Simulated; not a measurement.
# Dy2B4C3, r2SCAN: a self-consistent calculation at fixed positions

Program: an electronic-structure code (development build), plane waves with its own PAW datasets. The cell is a crystal's, with a point defect. It was generated, and needn't be a real material.

## Input

Lengths are in Å, energies in eV and positions fractional. Keys for the starting density, mixing and convergence are left out.

```yaml
crystal:
  lattice:
    - [5.344777, -0.06672, -0.139409]
    - [-0.06672, 5.365805, 0.03248]
    - [-0.092802, 0.021622, 3.665312]
  atoms:
    - { symbol: Dy, position: [0.004618, 0.003218, 0.987208] }
    - { symbol: Dy, position: [0.480088, 0.482027, 0.002932] }
    - { symbol: B, position: [0.339586, 0.861315, 0.493873] }
    - { symbol: B, position: [0.118021, 0.35562, 0.521991] }
    - { symbol: B, position: [0.646033, 0.139433, 0.520796] }
    - { symbol: B, position: [0.86078, 0.648458, 0.53099] }
    - { symbol: C, position: [0.175341, 0.66597, 0.481471] }
    - { symbol: C, position: [0.850557, 0.333961, 0.510428] }
    - { symbol: C, position: [0.676875, 0.817702, 0.497303] }
kpoints:
  mp_grid: { grid: [4, 4, 5], shift: [0.0, 0.0, 0.5] }
magnetization:
  spin_polarized: false
scf:
  occupations: { method: fermi_dirac, width: 0.043 }
  lower_state_search: standard
hamiltonian:
  pseudopotentials: { kind: paw }
  xc: r2scan
total_charge: -1
basis:
  ecutwfc: 500
```

## Result

- Free energy: -22594.8699 eV per cell, -2510.5411 eV per atom (its zero depends on the PAW datasets)
- Energy extrapolated to zero smearing: -22594.7929 eV per cell
- Valence electrons: 65
- k-points at the start of the run: 42
- Spin: not polarised

Electrons near each atom are the smooth valence density's integral over a sphere (radii in Å: Dy 1.40, B 1.15, C 1.06). The spheres may overlap, only waves up to 11 Å⁻¹ are summed, and the values aren't ionic charges.

| Atom | Electrons |
|---|---|
| Dy 1 | 18.10 |
| Dy 2 | 18.03 |
| B 3 | 3.53 |
| B 4 | 3.54 |
| B 5 | 3.31 |
| B 6 | 3.97 |
| C 7 | 4.41 |
| C 8 | 4.47 |
| C 9 | 4.30 |

Long-wave Fourier components of the smooth valence density, as its integral over the cell times exp(-iG·r), in electrons:

| h k l | d, Å | Re | Im |
|---|---|---|---|
| 0 1 0 | 5.364 | -1.73 | 0.81 |
| 1 0 0 | 5.338 | 2.74 | 0.20 |
| 1 -1 0 | 3.831 | 22.4 | 2.72 |
| 1 1 0 | 3.739 | 25.7 | 2.24 |
| 0 0 1 | 3.662 | 13.1 | 1.53 |
| 1 0 -1 | 3.094 | -1.15 | -5.53 |
| 0 1 1 | 3.040 | 1.97 | -2.85 |
| 0 1 -1 | 3.009 | 0.76 | -5.05 |
| 1 0 1 | 2.950 | -2.25 | -2.43 |
| 1 -1 -1 | 2.708 | 28.2 | -2.66 |
| 0 2 0 | 2.682 | 18.1 | 3.74 |
| 2 0 0 | 2.669 | 18.4 | 0.74 |
| 1 1 -1 | 2.654 | 24.1 | 2.24 |
| 1 -1 1 | 2.590 | 27.0 | -0.92 |

This state isn't known to be the ground state.
